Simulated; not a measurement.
# Y4Ru8, a composed functional: a self-consistent calculation at fixed positions

Program: an electronic-structure code (development build), plane waves with its own PAW datasets. The cell is a slab in vacuum. It was generated, and needn't be a real material.

## Input

Lengths are in Å, energies in eV and positions fractional. Keys for the starting density, mixing and convergence are left out.

```yaml
crystal:
  lattice:
    - [4.631163, 0.0, 0.0]
    - [2.320774, 5.407971, 0.0]
    - [0.0, 0.0, 26.80770881]
  atoms:
    - { symbol: "Y", position: [0.973094, 0.244027, 0.32249524] }
    - { symbol: "Y", position: [0.487326, 0.213226, 0.52316567] }
    - { symbol: "Y", position: [0.709149, 0.814595, 0.39918222] }
    - { symbol: "Y", position: [0.186898, 0.797484, 0.60251314] }
    - { symbol: Ru, position: [0.296574, 0.614061, 0.31707298] }
    - { symbol: Ru, position: [0.783239, 0.619984, 0.5145127] }
    - { symbol: Ru, position: [0.985119, 0.225387, 0.44286669] }
    - { symbol: Ru, position: [0.45617, 0.245403, 0.64573207] }
    - { symbol: Ru, position: [0.374819, 0.407534, 0.40910331] }
    - { symbol: Ru, position: [0.879928, 0.41648, 0.60809881] }
    - { symbol: Ru, position: [0.227679, 0.767338, 0.48279873] }
    - { symbol: Ru, position: [0.736036, 0.767584, 0.68292703] }
kpoints:
  mp_grid: { grid: [4, 4, 1], shift: [0.5, 0.0, 0.0] }
magnetization:
  spin_polarized: false
scf:
  occupations: { method: fermi_dirac }
  lower_state_search: "off"
hamiltonian:
  pseudopotentials: { kind: paw }
  xc: { exchange: { pbe: 0.27, b88: 0.73 }, correlation: vwn5 }
efield:
  axis: 3
  dipole_correction: true
  amplitude: -0.046
basis:
  ecutwfc: 420
```

## Result

- Free energy: -63130.2039 eV per cell, -5260.8503 eV per atom (its zero depends on the PAW datasets)
- Energy extrapolated to zero smearing: -63129.8237 eV per cell
- Valence electrons: 172
- k-points at the start of the run: 8
- Spin: not polarised

Electrons near each atom are the smooth valence density's integral over a sphere (radii in Å: Y 1.40, Ru 1.40). The spheres may overlap, only waves up to 11 Å⁻¹ are summed, and the values aren't ionic charges.

| Atom | Electrons |
|---|---|
| Y 1 | 8.75 |
| Y 2 | 8.78 |
| Y 3 | 8.75 |
| Y 4 | 8.77 |
| Ru 5 | 14.88 |
| Ru 6 | 15.02 |
| Ru 7 | 14.98 |
| Ru 8 | 14.79 |
| Ru 9 | 14.98 |
| Ru 10 | 14.93 |
| Ru 11 | 15.04 |
| Ru 12 | 14.73 |

Long-wave Fourier components of the smooth valence density, as its integral over the cell times exp(-iG·r), in electrons:

| h k l | d, Å | Re | Im |
|---|---|---|---|
| 0 0 1 | 26.808 | -128 | 0.08 |
| 0 0 2 | 13.404 | 37.0 | -0.10 |
| 0 0 3 | 8.936 | 23.1 | -3.65 |
| 0 0 4 | 6.702 | -19.9 | 13.6 |
| 0 1 0 | 5.408 | -30.0 | 3.23 |
| 0 0 5 | 5.362 | -12.0 | -24.3 |
| 0 1 1 | 5.301 | 18.1 | 7.26 |
| 0 1 -1 | 5.301 | 25.4 | -7.91 |
| 0 1 2 | 5.015 | -2.19 | -5.94 |
| 0 1 -2 | 5.015 | -7.25 | 2.07 |
| 0 1 3 | 4.627 | -7.11 | -13.1 |
| 0 1 -3 | 4.627 | -6.75 | 1.41 |
| 0 0 6 | 4.468 | 24.2 | 24.8 |
| 1 1 0 | 4.259 | -2.00 | 2.00 |

This state isn't known to be the ground state.
